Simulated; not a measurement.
# Rb2Br6W, PBE: a self-consistent calculation at fixed positions

Program: an electronic-structure code (development build), plane waves with its own PAW datasets. The cell is strained, with displaced atoms. It was generated, and needn't be a real material.

## Input

Lengths are in Å, energies in eV and positions fractional. Keys for the starting density, mixing and convergence are left out.

```yaml
crystal:
  lattice:
    - [-0.088541, 5.041913, 5.187531]
    - [5.101482, -0.094827, 5.193816]
    - [5.061161, 5.007878, -0.054506]
  atoms:
    - { symbol: Rb, position: [0.283269, 0.231565, 0.243035] }
    - { symbol: Rb, position: [0.716282, 0.729209, 0.774074] }
    - { symbol: Br, position: [0.746605, 0.220689, 0.292747] }
    - { symbol: Br, position: [0.254491, 0.737652, 0.26368] }
    - { symbol: Br, position: [0.239424, 0.775556, 0.769015] }
    - { symbol: Br, position: [0.763331, 0.243888, 0.744445] }
    - { symbol: Br, position: [0.261992, 0.26575, 0.726589] }
    - { symbol: Br, position: [0.741526, 0.771456, 0.249] }
    - { symbol: W, position: [0.981963, 0.018486, 0.982082] }
kpoints:
  mp_grid: { grid: [3, 3, 3], shift: [0.0, 0.0, 0.0] }
magnetization:
  spin_polarized: false
scf:
  occupations: { method: fermi_dirac }
  lower_state_search: "off"
hamiltonian:
  pseudopotentials: { kind: paw }
  xc: pbe
basis:
  ecutwfc: 420
```

## Result

- Free energy: -33626.8133 eV per cell, -3736.3126 eV per atom (its zero depends on the PAW datasets)
- Energy extrapolated to zero smearing: -33626.6809 eV per cell
- Valence electrons: 74
- k-points at the start of the run: 14
- Spin: not polarised

Electrons near each atom are the smooth valence density's integral over a sphere (radii in Å: Rb 1.40, Br 1.40, W 1.40). The spheres may overlap, only waves up to 11 Å⁻¹ are summed, and the values aren't ionic charges.

| Atom | Electrons |
|---|---|
| Rb 1 | 7.45 |
| Rb 2 | 7.45 |
| Br 3 | 6.09 |
| Br 4 | 6.07 |
| Br 5 | 6.23 |
| Br 6 | 6.24 |
| Br 7 | 6.07 |
| Br 8 | 6.12 |
| W 9 | 12.36 |

Long-wave Fourier components of the smooth valence density, as its integral over the cell times exp(-iG·r), in electrons:

| h k l | d, Å | Re | Im |
|---|---|---|---|
| 0 1 0 | 5.988 | 13.3 | -1.31 |
| 1 0 0 | 5.978 | 8.37 | 1.19 |
| 0 0 1 | 5.922 | 10.5 | 1.16 |
| 1 1 1 | 5.840 | 14.0 | 1.01 |
| 1 1 0 | 5.218 | 8.43 | 0.30 |
| 0 1 1 | 5.124 | 8.37 | 0.84 |
| 1 0 1 | 5.071 | 7.73 | 3.13 |
| 1 0 -1 | 3.674 | 11.0 | -0.86 |
| 0 1 -1 | 3.658 | 10.6 | 2.15 |
| 1 -1 0 | 3.651 | 10.9 | 2.23 |
| 1 2 1 | 3.639 | 11.4 | 4.43 |
| 2 1 1 | 3.615 | 10.3 | 3.05 |
| 1 1 2 | 3.559 | 11.2 | 5.14 |
| 1 1 -1 | 3.144 | 3.61 | -1.83 |

This state isn't known to be the ground state.
